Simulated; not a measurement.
# Au2Ba2S8B2, r2SCAN: a self-consistent calculation at fixed positions

Program: an electronic-structure code (development build), plane waves with its own PAW datasets. The cell is a known structure type with other elements put in, at an estimated volume, with no exact symmetry. It was generated, and needn't be a real material.

## Input

Lengths are in Å, energies in eV and positions fractional. Keys for the starting density, mixing and convergence are left out.

```yaml
crystal:
  lattice:
    - [-0.00837428, 6.03493195, 0.0675707]
    - [7.4759426, -3.027514, 0.10654674]
    - [1.37722657, -0.08214774, -7.03630547]
  atoms:
    - { symbol: Au, position: [0.4422, 0.910037, 0.245914] }
    - { symbol: Au, position: [0.559478, 0.10041, 0.763626] }
    - { symbol: Ba, position: [0.819124, 0.634314, 0.703732] }
    - { symbol: Ba, position: [0.187815, 0.373862, 0.312244] }
    - { symbol: S, position: [0.33563, 0.679095, 0.550899] }
    - { symbol: S, position: [0.658452, 0.317998, 0.46348] }
    - { symbol: S, position: [0.982624, 0.930638, 0.32611] }
    - { symbol: S, position: [0.023834, 0.074329, 0.678333] }
    - { symbol: S, position: [0.59947, 0.71261, 0.057812] }
    - { symbol: S, position: [0.886554, 0.270896, 0.939672] }
    - { symbol: S, position: [0.406475, 0.283433, 0.938998] }
    - { symbol: S, position: [0.124372, 0.732753, 0.069893] }
    - { symbol: B, position: [0.884123, 0.791633, 0.154162] }
    - { symbol: B, position: [0.104657, 0.190628, 0.858232] }
kpoints:
  mp_grid: { grid: [3, 3, 3], shift: [0.0, 0.0, 0.5] }
magnetization:
  spin_polarized: false
scf:
  occupations: { method: fermi_dirac }
  lower_state_search: "off"
hamiltonian:
  pseudopotentials: { kind: paw }
  xc: r2scan
total_charge: 2
basis:
  ecutwfc: 500
```

## Result

- Free energy: -45836.3001 eV per cell, -3274.0214 eV per atom (its zero depends on the PAW datasets)
- Energy extrapolated to zero smearing: -45836.1143 eV per cell
- Valence electrons: 110
- k-points at the start of the run: 14
- Spin: not polarised

Electrons near each atom are the smooth valence density's integral over a sphere (radii in Å: Au 1.40, Ba 1.40, S 1.32, B 1.15). The spheres may overlap, only waves up to 11 Å⁻¹ are summed, and the values aren't ionic charges.

| Atom | Electrons |
|---|---|
| Au 1 | 17.55 |
| Au 2 | 17.61 |
| Ba 3 | 7.31 |
| Ba 4 | 7.31 |
| S 5 | 5.06 |
| S 6 | 5.09 |
| S 7 | 5.38 |
| S 8 | 5.48 |
| S 9 | 5.42 |
| S 10 | 5.42 |
| S 11 | 5.38 |
| S 12 | 5.42 |
| B 13 | 3.45 |
| B 14 | 3.52 |

Long-wave Fourier components of the smooth valence density, as its integral over the cell times exp(-iG·r), in electrons:

| h k l | d, Å | Re | Im |
|---|---|---|---|
| 0 1 0 | 7.360 | 20.6 | -0.74 |
| 0 0 1 | 7.060 | 3.98 | 0.42 |
| 0 1 1 | 5.604 | 23.3 | -0.81 |
| 1 0 0 | 5.586 | -17.6 | -0.22 |
| 1 -1 0 | 5.580 | -18.6 | -1.05 |
| 0 1 -1 | 4.703 | -17.1 | 0.34 |
| 1 -1 -1 | 4.575 | -11.3 | -0.92 |
| 1 0 1 | 4.479 | -17.8 | 1.07 |
| 1 0 -1 | 4.288 | 14.5 | 0.79 |
| 1 -1 1 | 4.204 | 10.1 | -0.11 |
| 1 1 0 | 3.809 | -11.4 | 0.70 |
| 1 -2 0 | 3.804 | -16.7 | -1.41 |
| 0 2 0 | 3.680 | -6.67 | -1.15 |
| 1 -2 -1 | 3.579 | -17.0 | -2.09 |

This state isn't known to be the ground state.
